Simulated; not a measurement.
# Se6Cu6, PBE: a self-consistent calculation at fixed positions

Program: an electronic-structure code (development build), plane waves with its own PAW datasets. The cell is a slab in vacuum. It was generated, and needn't be a real material.

## Input

Lengths are in Å, energies in eV and positions fractional. Keys for the starting density, mixing and convergence are left out.

```yaml
crystal:
  lattice:
    - [3.859469, 0.0, 0.0]
    - [0.028079, -16.638188, 0.0]
    - [0.0, 0.0, 18.61026133]
  atoms:
    - { symbol: Se, position: [0.752659, 0.070188, 0.499745] }
    - { symbol: Se, position: [0.760426, 0.56884, 0.49751539] }
    - { symbol: Se, position: [0.762602, 0.41712, 0.50587073] }
    - { symbol: Se, position: [0.726562, 0.933851, 0.4996422] }
    - { symbol: Cu, position: [0.270542, 0.102634, 0.43771275] }
    - { symbol: Cu, position: [0.26982, 0.616112, 0.56228725] }
    - { symbol: Cu, position: [0.255866, 0.386147, 0.44332619] }
    - { symbol: Cu, position: [0.224103, 0.890365, 0.55972811] }
    - { symbol: Cu, position: [0.236536, 0.754809, 0.4383541] }
    - { symbol: Cu, position: [0.233109, 0.251897, 0.5558714] }
    - { symbol: Se, position: [0.241872, 0.258834, 0.44527139] }
    - { symbol: Se, position: [0.298967, 0.752829, 0.55916671] }
kpoints:
  mp_grid: { grid: [5, 1, 1], shift: [0.0, 0.0, 0.0] }
magnetization:
  spin_polarized: false
scf:
  occupations: { method: fermi_dirac }
hamiltonian:
  pseudopotentials: { kind: paw }
  xc: pbe
basis:
  ecutwfc: 420
efield:
  axis: 3
  dipole_correction: true
```

## Result

- Free energy: -72559.7354 eV per cell, -6046.6446 eV per atom (its zero depends on the PAW datasets)
- Energy extrapolated to zero smearing: -72559.6285 eV per cell
- Valence electrons: 210
- k-points at the start of the run: 3
- Spin: not polarised

Electrons near each atom are the smooth valence density's integral over a sphere (radii in Å: Se 1.40, Cu 1.40). The spheres may overlap, only waves up to 11 Å⁻¹ are summed, and the values aren't ionic charges.

| Atom | Electrons |
|---|---|
| Se 1 | 15.18 |
| Se 2 | 14.94 |
| Se 3 | 14.99 |
| Se 4 | 15.15 |
| Cu 5 | 18.48 |
| Cu 6 | 18.51 |
| Cu 7 | 18.87 |
| Cu 8 | 18.59 |
| Cu 9 | 18.17 |
| Cu 10 | 18.45 |
| Se 11 | 15.41 |
| Se 12 | 15.11 |

Long-wave Fourier components of the smooth valence density, as its integral over the cell times exp(-iG·r), in electrons:

| h k l | d, Å | Re | Im |
|---|---|---|---|
| 0 0 1 | 18.610 | -198 | 0.39 |
| 0 1 0 | 16.638 | 1.75 | -0.72 |
| 0 1 1 | 12.404 | -16.4 | 0.22 |
| 0 1 -1 | 12.404 | 13.3 | 2.28 |
| 0 0 2 | 9.305 | 165 | -0.71 |
| 0 2 0 | 8.319 | -16.1 | 5.09 |
| 0 1 2 | 8.121 | 27.7 | -0.94 |
| 0 1 -2 | 8.121 | -25.6 | -4.38 |
| 0 2 1 | 7.595 | 12.6 | -5.57 |
| 0 2 -1 | 7.595 | 12.8 | -4.63 |
| 0 0 3 | 6.203 | -117 | 0.92 |
| 0 2 2 | 6.202 | -3.07 | 5.98 |
| 0 2 -2 | 6.202 | -3.31 | 4.18 |
| 0 1 3 | 5.813 | -33.7 | 2.61 |

This state isn't known to be the ground state.
